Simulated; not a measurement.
# O8Cd4Sn2, r2SCAN: a self-consistent calculation at fixed positions

Program: an electronic-structure code (development build), plane waves with its own PAW datasets. The cell matches entry 1522049 of the Crystallography Open Database, at 0.989 times its volume per atom.

## Input

Lengths are in Å, energies in eV and positions fractional. Keys for the starting density, mixing and convergence are left out.

```yaml
crystal:
  lattice:
    - [5.526309, 0.0, 0.0]
    - [0.0, 9.852893, 0.0]
    - [0.0, 0.0, 3.181663]
  atoms:
    - { symbol: O, position: [0.37, 0.31, 0.0] }
    - { symbol: O, position: [0.63, 0.69, 0.0] }
    - { symbol: O, position: [0.87, 0.19, 0.0] }
    - { symbol: O, position: [0.13, 0.81, 0.0] }
    - { symbol: Cd, position: [0.058, 0.32, 0.5] }
    - { symbol: Cd, position: [0.942, 0.68, 0.5] }
    - { symbol: Cd, position: [0.558, 0.18, 0.5] }
    - { symbol: Cd, position: [0.442, 0.82, 0.5] }
    - { symbol: Sn, position: [0.0, 0.0, 0.0] }
    - { symbol: Sn, position: [0.5, 0.5, 0.0] }
    - { symbol: O, position: [0.21, 0.05, 0.5] }
    - { symbol: O, position: [0.79, 0.95, 0.5] }
    - { symbol: O, position: [0.71, 0.45, 0.5] }
    - { symbol: O, position: [0.29, 0.55, 0.5] }
kpoints:
  mp_grid: { grid: [3, 2, 6], shift: [0.0, 0.5, 0.0] }
magnetization:
  spin_polarized: false
scf:
  occupations: { method: fermi_dirac }
  lower_state_search: "off"
hamiltonian:
  pseudopotentials: { kind: paw }
  xc: r2scan
basis:
  ecutwfc: 500
```

## Result

- Free energy: -49698.7660 eV per cell, -3549.9119 eV per atom (its zero depends on the PAW datasets)
- Energy extrapolated to zero smearing: -49698.7659 eV per cell
- Valence electrons: 156
- k-points at the start of the run: 8
- Spin: not polarised

Electrons near each atom are the smooth valence density's integral over a sphere (radii in Å: O 0.95, Cd 1.40, Sn 1.40). The spheres may overlap, only waves up to 11 Å⁻¹ are summed, and the values aren't ionic charges.

| Atom | Electrons |
|---|---|
| O 1 | 5.75 |
| O 2 | 5.75 |
| O 3 | 5.75 |
| O 4 | 5.75 |
| Cd 5 | 18.68 |
| Cd 6 | 18.68 |
| Cd 7 | 18.68 |
| Cd 8 | 18.68 |
| Sn 9 | 13.00 |
| Sn 10 | 13.00 |
| O 11 | 5.78 |
| O 12 | 5.78 |
| O 13 | 5.78 |
| O 14 | 5.78 |

Long-wave Fourier components of the smooth valence density, as its integral over the cell times exp(-iG·r), in electrons:

| h k l | d, Å | Re | Im |
|---|---|---|---|
| 0 2 0 | 4.926 | -19.6 | 0.00 |
| 1 1 0 | 4.820 | 5.67 | 0.00 |
| 1 -1 0 | 4.820 | 5.67 | 0.00 |
| 1 2 0 | 3.677 | 15.2 | 0.00 |
| 1 -2 0 | 3.677 | -15.2 | 0.00 |
| 0 0 1 | 3.182 | -39.2 | 0.00 |
| 1 3 0 | 2.823 | 53.8 | 0.00 |
| 1 -3 0 | 2.823 | 53.8 | 0.00 |
| 2 0 0 | 2.763 | 36.8 | 0.00 |
| 0 2 1 | 2.673 | 20.4 | 0.00 |
| 0 2 -1 | 2.673 | 20.4 | 0.00 |
| 2 1 0 | 2.660 | -16.9 | 0.00 |
| 2 -1 0 | 2.660 | 16.9 | 0.00 |
| 1 1 1 | 2.655 | 34.5 | 0.00 |

This state isn't known to be the ground state.
